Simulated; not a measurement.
# Rb2F6GeTe, LDA: a self-consistent calculation at fixed positions

Program: an electronic-structure code (development build), plane waves with its own PAW datasets. The cell is a crystal's, with a point defect. It was generated, and needn't be a real material.

## Input

Lengths are in Å, energies in eV and positions fractional. Keys for the starting density, mixing and convergence are left out.

```yaml
crystal:
  lattice:
    - [6.063051, 1.1e-05, -2.7e-05]
    - [-3.031516, 5.250731, 5.0e-06]
    - [-2.2e-05, -8.0e-06, 4.99006]
  atoms:
    - { symbol: Rb, position: [0.387989, 0.703488, 0.670986] }
    - { symbol: Rb, position: [0.648064, 0.303624, 0.327287] }
    - { symbol: F, position: [0.117686, 0.871372, 0.221115] }
    - { symbol: F, position: [0.135351, 0.309805, 0.205669] }
    - { symbol: F, position: [0.738103, 0.884185, 0.210764] }
    - { symbol: F, position: [0.877746, 0.130157, 0.760107] }
    - { symbol: F, position: [0.29634, 0.164761, 0.790786] }
    - { symbol: F, position: [0.858212, 0.749894, 0.808144] }
    - { symbol: Ge, position: [0.996765, 0.021325, 0.046648] }
    - { symbol: Te, position: [0.072075, 0.045081, 0.558522] }
kpoints:
  mp_grid: { grid: [4, 4, 4], shift: [0.0, 0.0, 0.0] }
magnetization:
  spin_polarized: false
scf:
  occupations: { method: fermi_dirac }
  lower_state_search: "off"
hamiltonian:
  pseudopotentials: { kind: paw }
  xc: lda
basis:
  ecutwfc: 420
```

## Result

- Free energy: -22135.1704 eV per cell, -2213.5170 eV per atom (its zero depends on the PAW datasets)
- Energy extrapolated to zero smearing: -22135.0707 eV per cell
- Valence electrons: 90
- k-points at the start of the run: 36
- Spin: not polarised

Electrons near each atom are the smooth valence density's integral over a sphere (radii in Å: Rb 1.40, F 0.96, Ge 1.40, Te 1.40). The spheres may overlap, only waves up to 11 Å⁻¹ are summed, and the values aren't ionic charges.

| Atom | Electrons |
|---|---|
| Rb 1 | 7.50 |
| Rb 2 | 7.48 |
| F 3 | 6.90 |
| F 4 | 6.83 |
| F 5 | 6.92 |
| F 6 | 6.92 |
| F 7 | 7.01 |
| F 8 | 6.82 |
| Ge 9 | 16.89 |
| Te 10 | 16.10 |

Long-wave Fourier components of the smooth valence density, as its integral over the cell times exp(-iG·r), in electrons:

| h k l | d, Å | Re | Im |
|---|---|---|---|
| 1 0 0 | 5.251 | 30.0 | -3.97 |
| 1 -1 0 | 5.251 | 34.6 | 2.21 |
| 0 1 0 | 5.251 | 34.7 | -5.93 |
| 0 0 1 | 4.990 | 1.87 | 1.01 |
| 1 0 -1 | 3.617 | 4.26 | 6.19 |
| 1 -1 -1 | 3.617 | 7.56 | -0.86 |
| 0 1 -1 | 3.617 | 5.55 | 0.58 |
| 0 1 1 | 3.617 | 2.27 | 3.78 |
| 1 -1 1 | 3.617 | 5.40 | 5.84 |
| 1 0 1 | 3.617 | 9.93 | 2.47 |
| 2 -1 0 | 3.031 | 18.9 | -2.75 |
| 1 1 0 | 3.031 | 16.3 | -4.25 |
| 1 -2 0 | 3.031 | 20.6 | 1.46 |
| 2 0 0 | 2.625 | 3.32 | -4.19 |

This state isn't known to be the ground state.
